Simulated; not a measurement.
# Yb4Zr2, PBE: a self-consistent calculation at fixed positions

Program: an electronic-structure code (development build), plane waves with its own PAW datasets. The cell is a known structure type with other elements put in, then strained and with its atoms displaced. It was generated, and needn't be a real material.

## Input

Lengths are in Å, energies in eV and positions fractional. Keys for the starting density, mixing and convergence are left out.

```yaml
crystal:
  lattice:
    - [0.010893, 4.227776, 4.295221]
    - [4.200366, 0.067757, 4.238357]
    - [4.277543, 4.248088, -0.00942]
  atoms:
    - { symbol: Yb, position: [0.620419, 0.646013, 0.619231] }
    - { symbol: Yb, position: [0.111605, 0.628213, 0.618371] }
    - { symbol: Yb, position: [0.620348, 0.634066, 0.126723] }
    - { symbol: Yb, position: [0.63361, 0.123149, 0.614574] }
    - { symbol: Zr, position: [0.021752, 0.99726, 0.991736] }
    - { symbol: Zr, position: [0.265043, 0.234934, 0.235731] }
kpoints:
  mp_grid: { grid: [4, 4, 4], shift: [0.0, 0.0, 0.5] }
magnetization:
  spin_polarized: false
scf:
  occupations: { method: fermi_dirac }
  lower_state_search: "off"
hamiltonian:
  pseudopotentials: { kind: paw }
  xc: pbe
basis:
  ecutwfc: 420
```

## Result

- Free energy: -63544.0859 eV per cell, -10590.6810 eV per atom (its zero depends on the PAW datasets)
- Energy extrapolated to zero smearing: -63543.8334 eV per cell
- Valence electrons: 120
- k-points at the start of the run: 32
- Spin: not polarised

Electrons near each atom are the smooth valence density's integral over a sphere (radii in Å: Yb 1.40, Zr 1.40). The spheres may overlap, only waves up to 11 Å⁻¹ are summed, and the values aren't ionic charges.

| Atom | Electrons |
|---|---|
| Yb 1 | 22.32 |
| Yb 2 | 22.32 |
| Yb 3 | 22.31 |
| Yb 4 | 22.34 |
| Zr 5 | 9.82 |
| Zr 6 | 9.82 |

Long-wave Fourier components of the smooth valence density, as its integral over the cell times exp(-iG·r), in electrons:

| h k l | d, Å | Re | Im |
|---|---|---|---|
| 0 0 1 | 4.932 | -21.3 | 18.1 |
| 1 1 1 | 4.918 | -18.4 | -22.7 |
| 1 0 0 | 4.900 | -19.7 | 19.9 |
| 0 1 0 | 4.814 | -15.6 | 23.0 |
| 1 1 0 | 4.271 | -3.04 | -0.93 |
| 0 1 1 | 4.232 | -1.51 | -0.94 |
| 1 0 1 | 4.203 | -1.34 | -0.77 |
| 1 0 -1 | 3.030 | 11.6 | -5.63 |
| 1 1 2 | 3.014 | 11.5 | 6.13 |
| 2 1 1 | 3.013 | 12.0 | -4.33 |
| 1 2 1 | 2.983 | 11.7 | 3.25 |
| 0 1 -1 | 2.979 | 11.4 | -2.29 |
| 1 -1 0 | 2.951 | 11.2 | 1.43 |
| 2 1 0 | 2.584 | 24.2 | 26.2 |

This state isn't known to be the ground state.
